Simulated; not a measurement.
# Zn6Ho2Ge3, PBE: a self-consistent calculation at fixed positions

Program: an electronic-structure code (development build), plane waves with its own PAW datasets. The cell is disordered. It was generated, and needn't be a real material.

## Input

Lengths are in Å, energies in eV and positions fractional. Keys for the starting density, mixing and convergence are left out.

```yaml
crystal:
  lattice:
    - [6.758209, -0.781742, 0.837059]
    - [0.172987, 5.754635, 0.998771]
    - [1.395261, -0.388103, 5.818492]
  atoms:
    - { symbol: Zn, position: [0.382883, 0.227723, 0.661504] }
    - { symbol: Zn, position: [0.151178, 0.561781, 0.322314] }
    - { symbol: Zn, position: [0.762397, 0.301746, 0.623528] }
    - { symbol: Ho, position: [0.734355, 0.955962, 0.045783] }
    - { symbol: Ho, position: [0.032773, 0.516563, 0.858279] }
    - { symbol: Ge, position: [0.83943, 0.782201, 0.510691] }
    - { symbol: Ge, position: [0.305972, 0.926115, 0.025428] }
    - { symbol: Ge, position: [0.463216, 0.328976, 0.212125] }
    - { symbol: Zn, position: [0.210251, 0.934941, 0.487338] }
    - { symbol: Zn, position: [0.0254, 0.164432, 0.257705] }
    - { symbol: Zn, position: [0.476667, 0.659929, 0.514345] }
kpoints:
  mp_grid: { grid: [3, 3, 3], shift: [0.0, 0.5, 0.5] }
magnetization:
  spin_polarized: false
scf:
  occupations: { method: fermi_dirac }
  lower_state_search: "off"
hamiltonian:
  pseudopotentials: { kind: paw }
  xc: pbe
basis:
  ecutwfc: 420
```

## Result

- Free energy: -55432.9120 eV per cell, -5039.3556 eV per atom (its zero depends on the PAW datasets)
- Energy extrapolated to zero smearing: -55432.2003 eV per cell
- Valence electrons: 156
- k-points at the start of the run: 14
- Spin: not polarised

Electrons near each atom are the smooth valence density's integral over a sphere (radii in Å: Zn 1.40, Ho 1.40, Ge 1.40). The spheres may overlap, only waves up to 11 Å⁻¹ are summed, and the values aren't ionic charges.

| Atom | Electrons |
|---|---|
| Zn 1 | 11.42 |
| Zn 2 | 11.51 |
| Zn 3 | 11.21 |
| Ho 4 | 18.97 |
| Ho 5 | 18.98 |
| Ge 6 | 12.98 |
| Ge 7 | 12.93 |
| Ge 8 | 12.81 |
| Zn 9 | 11.49 |
| Zn 10 | 11.50 |
| Zn 11 | 11.30 |

Long-wave Fourier components of the smooth valence density, as its integral over the cell times exp(-iG·r), in electrons:

| h k l | d, Å | Re | Im |
|---|---|---|---|
| 1 0 0 | 6.369 | 8.21 | -8.59 |
| 0 1 0 | 5.774 | 4.84 | 1.03 |
| 0 0 1 | 5.549 | -8.23 | -7.75 |
| 1 0 1 | 5.236 | -4.84 | 7.65 |
| 1 -1 0 | 4.530 | -7.35 | -0.89 |
| 0 1 1 | 4.316 | 12.5 | -17.3 |
| 1 1 0 | 4.064 | -9.94 | 15.1 |
| 1 1 1 | 3.965 | -13.4 | -3.42 |
| 1 -1 1 | 3.798 | -5.94 | -4.03 |
| 0 1 -1 | 3.747 | 12.7 | 7.11 |
| 1 0 -1 | 3.586 | 11.0 | 0.72 |
| 2 0 1 | 3.338 | -11.3 | -11.7 |
| 1 -1 -1 | 3.278 | -29.5 | 29.9 |
| 2 0 0 | 3.185 | -5.50 | 8.90 |

This state isn't known to be the ground state.
